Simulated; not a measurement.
# Na4I2S2Se, LDA: a self-consistent calculation at fixed positions

Program: an electronic-structure code (development build), plane waves with its own PAW datasets. The cell is a crystal's, with a point defect. It was generated, and needn't be a real material.

## Input

Lengths are in Å, energies in eV and positions fractional. Keys for the starting density, mixing and convergence are left out.

```yaml
crystal:
  lattice:
    - [4.336401, -0.020541, -0.104848]
    - [-0.035012, 7.660803, 0.041221]
    - [-0.15882, -2.586662, 7.364288]
  atoms:
    - { symbol: Na, position: [0.981164, 0.762484, 0.238973] }
    - { symbol: Na, position: [0.509232, 0.761062, 0.76042] }
    - { symbol: Na, position: [0.006293, 0.254215, 0.740852] }
    - { symbol: Na, position: [0.530731, 0.221799, 0.236701] }
    - { symbol: I, position: [0.508615, 0.502773, 0.001682] }
    - { symbol: I, position: [0.011217, 0.487729, 0.50727] }
    - { symbol: S, position: [0.015128, 0.002003, 0.997939] }
    - { symbol: S, position: [0.507048, 0.998592, 0.507009] }
    - { symbol: Se, position: [0.042073, 0.631803, 0.900956] }
kpoints:
  mp_grid: { grid: [4, 3, 3], shift: [0.5, 0.0, 0.5] }
magnetization:
  spin_polarized: false
scf:
  occupations: { method: fermi_dirac }
  lower_state_search: "off"
hamiltonian:
  pseudopotentials: { kind: paw }
  xc: lda
basis:
  ecutwfc: 420
```

## Result

- Free energy: -27703.3332 eV per cell, -3078.1481 eV per atom (its zero depends on the PAW datasets)
- Energy extrapolated to zero smearing: -27703.2115 eV per cell
- Valence electrons: 98
- k-points at the start of the run: 18
- Spin: not polarised

Electrons near each atom are the smooth valence density's integral over a sphere (radii in Å: Na 1.40, I 1.40, S 1.32, Se 1.40). The spheres may overlap, only waves up to 11 Å⁻¹ are summed, and the values aren't ionic charges.

| Atom | Electrons |
|---|---|
| Na 1 | 8.35 |
| Na 2 | 8.32 |
| Na 3 | 8.29 |
| Na 4 | 8.21 |
| I 5 | 15.19 |
| I 6 | 15.13 |
| S 7 | 5.06 |
| S 8 | 5.03 |
| Se 9 | 15.16 |

Long-wave Fourier components of the smooth valence density, as its integral over the cell times exp(-iG·r), in electrons:

| h k l | d, Å | Re | Im |
|---|---|---|---|
| 0 0 1 | 7.372 | 13.1 | 9.50 |
| 0 1 0 | 7.240 | -27.3 | 10.0 |
| 0 1 -1 | 6.295 | -1.71 | 18.5 |
| 0 1 1 | 4.484 | -12.4 | 2.90 |
| 1 0 0 | 4.333 | 12.7 | -1.38 |
| 0 1 -2 | 3.829 | -10.9 | 9.15 |
| 1 0 -1 | 3.815 | -12.0 | -8.84 |
| 0 2 -1 | 3.774 | -6.13 | -12.1 |
| 1 -1 0 | 3.758 | -11.6 | -4.71 |
| 0 0 2 | 3.686 | 6.18 | 7.87 |
| 1 1 0 | 3.679 | -7.33 | 9.71 |
| 1 0 1 | 3.660 | -3.89 | 5.86 |
| 0 2 0 | 3.620 | 1.32 | -10.7 |
| 1 1 -1 | 3.602 | 3.48 | 13.7 |

This state isn't known to be the ground state.
